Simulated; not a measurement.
# Sr2FeO4, a composed functional: a self-consistent calculation at fixed positions

Program: an electronic-structure code (development build), plane waves with its own PAW datasets. The cell is a known structure type with other elements put in, at an estimated volume. It was generated, and needn't be a real material.

## Input

Lengths are in Å, energies in eV and positions fractional. Keys for the starting density, mixing and convergence are left out.

```yaml
crystal:
  lattice:
    - [0.0, 3.767873, 0.0]
    - [3.767873, 0.0, 0.0]
    - [1.883937, 1.883937, -6.216444]
  atoms:
    - { symbol: Sr, position: [0.356, 0.356, 0.288] }
    - { symbol: Sr, position: [0.644, 0.644, 0.712] }
    - { symbol: Fe, position: [0.0, 0.0, 0.0] }
    - { symbol: O, position: [0.5, 0.0, 0.0] }
    - { symbol: O, position: [0.0, 0.5, 0.0] }
    - { symbol: O, position: [0.157, 0.157, 0.686] }
    - { symbol: O, position: [0.843, 0.843, 0.314] }
kpoints:
  mp_grid: { grid: [5, 5, 3], shift: [0.5, 0.5, 0.5] }
magnetization:
  spin_polarized: false
scf:
  occupations: { method: fermi_dirac, width: 0.0461 }
  lower_state_search: "off"
hamiltonian:
  pseudopotentials: { kind: paw }
  xc:
    exchange: { pbe: { weight: 1.0, kappa: 0.999, mu: 0.1096 } }
    correlation: { pbe: { weight: 1.0, beta: 0.0602 } }
basis:
  ecutwfc: 420
```

## Result

- Free energy: -13639.1176 eV per cell, -1948.4454 eV per atom (its zero depends on the PAW datasets)
- Energy extrapolated to zero smearing: -13639.0941 eV per cell
- Valence electrons: 60
- k-points at the start of the run: 24
- Spin: not polarised

Electrons near each atom are the smooth valence density's integral over a sphere (radii in Å: Sr 1.40, Fe 1.40, O 0.95). The spheres may overlap, only waves up to 11 Å⁻¹ are summed, and the values aren't ionic charges.

| Atom | Electrons |
|---|---|
| Sr 1 | 8.15 |
| Sr 2 | 8.15 |
| Fe 3 | 17.03 |
| O 4 | 5.68 |
| O 5 | 5.68 |
| O 6 | 5.61 |
| O 7 | 5.61 |

Long-wave Fourier components of the smooth valence density, as its integral over the cell times exp(-iG·r), in electrons:

| h k l | d, Å | Re | Im |
|---|---|---|---|
| 0 0 1 | 6.216 | 17.5 | 0.00 |
| 0 1 0 | 3.606 | 10.8 | 0.00 |
| 1 0 0 | 3.606 | 10.8 | 0.00 |
| 0 1 1 | 3.606 | 10.8 | 0.00 |
| 1 0 1 | 3.606 | 10.8 | 0.00 |
| 0 0 2 | 3.108 | 5.41 | 0.00 |
| 0 1 -1 | 2.788 | 10.0 | 0.00 |
| 1 0 -1 | 2.788 | 10.0 | 0.00 |
| 0 1 2 | 2.788 | 10.0 | 0.00 |
| 1 0 2 | 2.788 | 10.0 | 0.00 |
| 1 1 1 | 2.664 | 18.5 | 0.00 |
| 1 -1 0 | 2.664 | 18.5 | 0.00 |
| 1 1 0 | 2.449 | -2.41 | 0.00 |
| 1 1 2 | 2.449 | -2.41 | 0.00 |

This state isn't known to be the ground state.
